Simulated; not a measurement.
# Ba2PdO3, a composed functional: a self-consistent calculation at fixed positions

Program: an electronic-structure code (development build), plane waves with its own PAW datasets. The cell is strained, with displaced atoms. It was generated, and needn't be a real material.

## Input

Lengths are in Å, energies in eV and positions fractional. Keys for the starting density, mixing and convergence are left out.

```yaml
crystal:
  lattice:
    - [-0.124673, -0.040789, 3.68294]
    - [-0.07846, -3.980177, 0.043381]
    - [6.521669, 2.138702, -2.079847]
  atoms:
    - { symbol: Ba, position: [0.372983, 0.351407, 0.704749] }
    - { symbol: Ba, position: [0.627125, 0.638226, 0.291546] }
    - { symbol: Pd, position: [0.002806, 0.971351, 0.000215], spin: 1.0 }
    - { symbol: O, position: [0.00117, 0.508633, 0.003864] }
    - { symbol: O, position: [0.161456, 0.167592, 0.301063] }
    - { symbol: O, position: [0.833093, 0.862685, 0.696548] }
kpoints:
  mp_grid: { grid: [3, 3, 2], shift: [0, 0, 0] }
magnetization:
  spin_polarized: true
scf:
  occupations: { method: fermi_dirac }
hamiltonian:
  pseudopotentials: { kind: paw }
  xc:
    exchange: pbe
    correlation: pbe
    exx: [{ coeff: 0.177, omega: 0.71 }, { coeff: 0.106 }]
basis:
  ecutwfc: 420
```

## Result

The hybrid ran on the mesh above. Its free energy and density were then corrected to a 5×5×3 mesh, by adding the change that a PBE run showed between the two meshes.

- Free energy: -20584.3787 eV per cell, -3430.7298 eV per atom (its zero depends on the PAW datasets)
- Valence electrons: 56
- k-points at the start of the run: 10
- Spin: collinear, with every site's spin moment under 0.01 μB

Electrons near each atom are the smooth valence density's integral over a sphere (radii in Å: Ba 1.40, Pd 1.40, O 0.95). The spheres may overlap, only waves up to 11 Å⁻¹ are summed, and the values aren't ionic charges.

| Atom | Electrons |
|---|---|
| Ba 1 | 7.50 |
| Ba 2 | 7.52 |
| Pd 3 | 18.03 |
| O 4 | 5.81 |
| O 5 | 5.73 |
| O 6 | 5.72 |

Long-wave Fourier components of the smooth valence density, as its integral over the cell times exp(-iG·r), in electrons:

| h k l | d, Å | Re | Im |
|---|---|---|---|
| 0 0 1 | 6.405 | 14.0 | -0.24 |
| 0 1 -1 | 3.841 | 8.34 | 1.85 |
| 0 1 0 | 3.757 | 7.87 | 1.95 |
| 1 0 -1 | 3.598 | 19.8 | -0.02 |
| 1 0 0 | 3.472 | 16.5 | -0.17 |
| 0 0 2 | 3.203 | 2.59 | -0.52 |
| 0 1 -2 | 2.968 | 4.53 | 3.14 |
| 1 0 -2 | 2.883 | 13.4 | -0.15 |
| 0 1 1 | 2.856 | 3.95 | 3.34 |
| 1 1 -1 | 2.727 | 20.4 | 1.28 |
| 1 0 1 | 2.698 | 11.3 | -0.48 |
| 1 -1 0 | 2.673 | 19.8 | -1.49 |
| 1 1 -2 | 2.581 | 1.92 | 1.86 |
| 1 -1 -1 | 2.487 | 1.93 | -2.30 |

This state isn't known to be the ground state.
